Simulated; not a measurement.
# Cl6N3B3, PBE: a self-consistent calculation at fixed positions

Program: an electronic-structure code (development build), plane waves with its own PAW datasets. The cell is disordered. It was generated, and needn't be a real material.

## Input

Lengths are in Å, energies in eV and positions fractional. Keys for the starting density, mixing and convergence are left out.

```yaml
crystal:
  lattice:
    - [6.023733, -0.948299, -0.618162]
    - [-0.555026, 6.200032, -0.584128]
    - [-0.427315, 0.10973, 7.207646]
  atoms:
    - { symbol: Cl, position: [0.551019, 0.278885, 0.668973] }
    - { symbol: Cl, position: [0.262628, 0.942157, 0.868564] }
    - { symbol: Cl, position: [0.881916, 0.30118, 0.030272] }
    - { symbol: "N", position: [0.490094, 0.059798, 0.238648] }
    - { symbol: "N", position: [0.817688, 0.373887, 0.397313] }
    - { symbol: "N", position: [0.458775, 0.392746, 0.024678] }
    - { symbol: Cl, position: [0.143937, 0.455002, 0.723995] }
    - { symbol: Cl, position: [0.106111, 0.794251, 0.448764] }
    - { symbol: Cl, position: [0.523958, 0.651409, 0.367513] }
    - { symbol: B, position: [0.818254, 0.956032, 0.674518] }
    - { symbol: B, position: [0.185374, 0.242593, 0.357387] }
    - { symbol: B, position: [0.822644, 0.761944, 0.082722] }
kpoints:
  mp_grid: { grid: [3, 3, 3], shift: [0.5, 0.0, 0.0] }
magnetization:
  spin_polarized: false
scf:
  occupations: { method: fermi_dirac }
  lower_state_search: "off"
hamiltonian:
  pseudopotentials: { kind: paw }
  xc: pbe
basis:
  ecutwfc: 420
```

## Result

- Free energy: -8066.2478 eV per cell, -672.1873 eV per atom (its zero depends on the PAW datasets)
- Energy extrapolated to zero smearing: -8066.0453 eV per cell
- Valence electrons: 66
- k-points at the start of the run: 14
- Spin: not polarised

Electrons near each atom are the smooth valence density's integral over a sphere (radii in Å: Cl 1.28, N 1.02, B 1.15). The spheres may overlap, only waves up to 11 Å⁻¹ are summed, and the values aren't ionic charges.

| Atom | Electrons |
|---|---|
| Cl 1 | 5.93 |
| Cl 2 | 5.93 |
| Cl 3 | 5.93 |
| N 4 | 4.01 |
| N 5 | 4.01 |
| N 6 | 4.00 |
| Cl 7 | 5.93 |
| Cl 8 | 5.98 |
| Cl 9 | 5.93 |
| B 10 | 1.75 |
| B 11 | 1.75 |
| B 12 | 1.73 |

Long-wave Fourier components of the smooth valence density, as its integral over the cell times exp(-iG·r), in electrons:

| h k l | d, Å | Re | Im |
|---|---|---|---|
| 0 0 1 | 7.080 | -3.10 | -0.66 |
| 0 1 0 | 6.043 | -4.88 | -7.47 |
| 1 0 0 | 5.862 | -3.39 | -2.86 |
| 1 0 -1 | 4.987 | -7.30 | -3.71 |
| 0 1 -1 | 4.881 | -1.43 | -6.17 |
| 1 -1 0 | 4.848 | -7.09 | -7.18 |
| 0 1 1 | 4.356 | 5.71 | -6.32 |
| 1 0 1 | 4.156 | 5.30 | 3.40 |
| 1 -1 -1 | 4.116 | -0.26 | 1.66 |
| 1 -1 1 | 3.893 | 1.45 | 0.14 |
| 1 1 0 | 3.768 | 4.84 | -1.02 |
| 1 1 -1 | 3.623 | 5.31 | -3.21 |
| 0 0 2 | 3.540 | 0.77 | 5.29 |
| 1 0 -2 | 3.311 | 0.22 | 1.90 |

This state isn't known to be the ground state.
